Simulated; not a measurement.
# S4Li2Yb2, PBE +U: a self-consistent calculation at fixed positions

Program: an electronic-structure code (development build), plane waves with its own PAW datasets. The cell is a known structure type with other elements put in, at an estimated volume. It was generated, and needn't be a real material.

## Input

Lengths are in Å, energies in eV and positions fractional. Keys for the starting density, mixing and convergence are left out.

```yaml
crystal:
  lattice:
    - [1.7177301, 2.97519575, 0.0]
    - [-1.7177301, 2.97519575, 0.0]
    - [0.0, 0.0, 13.30454716]
  atoms:
    - { symbol: S, position: [0.3333, 0.3334, 0.128], spin: 0.0 }
    - { symbol: S, position: [0.6666, 0.6667, 0.628], spin: 0.0 }
    - { symbol: S, position: [0.3333, 0.3334, 0.372], spin: 0.0 }
    - { symbol: S, position: [0.6667, 0.6667, 0.872], spin: 0.0 }
    - { symbol: Li, position: [0.0, 0.0, 0.0], spin: 0.0 }
    - { symbol: Li, position: [0.0, 0.0, 0.5], spin: 0.0 }
    - { symbol: Yb, position: [0.0, 0.0, 0.25], spin: 1.0 }
    - { symbol: Yb, position: [0.0, 0.0, 0.75], spin: -1.0 }
kpoints:
  mp_grid: { grid: [6, 6, 2], shift: [0.0, 0.0, 0.0] }
magnetization:
  spin_polarized: true
scf:
  occupations: { method: fermi_dirac }
hamiltonian:
  pseudopotentials: { kind: paw }
  xc: pbe
  hubbard: { projectors: atomic, sites: [{ species: Yb, l: f, u_eff: 3.22 }] }
basis:
  ecutwfc: 420
```

## Result

- Free energy: -31616.6545 eV per cell, -3952.0818 eV per atom (its zero depends on the PAW datasets)
- Energy extrapolated to zero smearing: -31616.5770 eV per cell
- Valence electrons: 78
- k-points at the start of the run: 26
- Spin: collinear
- Total spin moment of the cell: about 0.0 μB

Electrons near each atom are the smooth valence density's integral over a sphere (radii in Å: S 1.32, Li 1.40, Yb 1.40). The spheres may overlap, only waves up to 11 Å⁻¹ are summed, and the values aren't ionic charges. The spin moments are the program's own, from other spheres that don't overlap.

| Atom | Electrons | Spin moment, μB |
|---|---|---|
| S 1 | 5.53 | 0.03 |
| S 2 | 5.53 | -0.03 |
| S 3 | 5.53 | 0.03 |
| S 4 | 5.53 | -0.03 |
| Li 5 | 2.72 | 0.00 |
| Li 6 | 2.72 | 0.00 |
| Yb 7 | 22.34 | 0.72 |
| Yb 8 | 22.34 | -0.72 |

Long-wave Fourier components of the smooth valence density, as the integral over the cell of the density times exp(-iG·r), in electrons:

| h k l | d, Å | Re | Im |
|---|---|---|---|
| 0 0 2 | 6.652 | -39.1 | 0.00 |
| 0 0 4 | 3.326 | 25.8 | 0.00 |
| 0 1 0 | 2.975 | 31.0 | 0.00 |
| 1 0 0 | 2.975 | 31.0 | 0.00 |
| 1 1 0 | 2.975 | 31.0 | 0.00 |
| 0 1 1 | 2.904 | -6.45 | 0.00 |
| 0 1 -1 | 2.904 | 6.45 | 0.00 |
| 1 0 1 | 2.904 | -6.47 | 0.00 |
| 1 0 -1 | 2.904 | 6.48 | 0.00 |
| 1 1 1 | 2.904 | 6.47 | 0.00 |
| 1 1 -1 | 2.904 | -6.48 | 0.00 |
| 0 1 2 | 2.716 | -27.0 | 0.00 |
| 0 1 -2 | 2.716 | -27.0 | 0.00 |
| 1 0 2 | 2.716 | -27.0 | 0.00 |

This state isn't known to be the ground state.
